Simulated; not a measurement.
# HoPt3, PBE: a self-consistent calculation at fixed positions

Program: an electronic-structure code (development build), plane waves with its own PAW datasets. The cell is strained, with displaced atoms. It was generated, and needn't be a real material.

## Input

Lengths are in Å, energies in eV and positions fractional. Keys for the starting density, mixing and convergence are left out.

```yaml
crystal:
  lattice:
    - [4.120732, 0.012572, -0.067403]
    - [0.012572, 4.113352, 0.049681]
    - [-0.067403, 0.049681, 4.154632]
  atoms:
    - { symbol: Ho, position: [0.024037, 0.010559, 0.997223] }
    - { symbol: Pt, position: [0.009865, 0.517464, 0.495947] }
    - { symbol: Pt, position: [0.528243, 0.99794, 0.529667] }
    - { symbol: Pt, position: [0.522926, 0.481453, 0.022518] }
kpoints:
  mp_grid: { grid: [5, 5, 4], shift: [0.0, 0.5, 0.5] }
magnetization:
  spin_polarized: true
scf:
  occupations: { method: fermi_dirac }
hamiltonian:
  pseudopotentials: { kind: paw }
  xc: pbe
basis:
  ecutwfc: 420
```

## Result

- Free energy: -48891.8167 eV per cell, -12222.9542 eV per atom (its zero depends on the PAW datasets)
- Energy extrapolated to zero smearing: -48891.7595 eV per cell
- Valence electrons: 75
- k-points at the start of the run: 50
- Spin: collinear
- Total spin moment of the cell: about 4.0 μB

Electrons near each atom are the smooth valence density's integral over a sphere (radii in Å: Ho 1.40, Pt 1.40). The spheres may overlap, only waves up to 11 Å⁻¹ are summed, and the values aren't ionic charges. The spin moments are the program's own, from other spheres that don't overlap.

| Atom | Electrons | Spin moment, μB |
|---|---|---|
| Ho 1 | 19.07 | 3.84 |
| Pt 2 | 16.97 | 0.04 |
| Pt 3 | 16.98 | 0.05 |
| Pt 4 | 16.98 | 0.05 |

Long-wave Fourier components of the smooth valence density, as its integral over the cell times exp(-iG·r), in electrons:

| h k l | d, Å | Re | Im |
|---|---|---|---|
| 0 0 1 | 4.152 | 2.62 | 0.55 |
| 1 0 0 | 4.119 | 2.65 | 1.09 |
| 0 1 0 | 4.112 | 2.65 | -0.99 |
| 1 0 -1 | 2.973 | 2.46 | -1.17 |
| 0 1 1 | 2.958 | 2.73 | 0.56 |
| 1 1 0 | 2.920 | 2.61 | 0.42 |
| 1 -1 0 | 2.901 | 2.42 | -2.33 |
| 0 1 -1 | 2.887 | 3.05 | -7.28 |
| 1 0 1 | 2.878 | 2.24 | -2.14 |
| 1 -1 -1 | 2.424 | 36.8 | -2.01 |
| 1 1 -1 | 2.395 | 35.9 | -3.11 |
| 1 1 1 | 2.382 | 35.2 | -7.69 |
| 1 -1 1 | 2.334 | 34.0 | -6.30 |
| 0 0 2 | 2.076 | 29.3 | -3.70 |

This state isn't known to be the ground state. An open f shell has many self-consistent states, and a run often ends in a higher one.
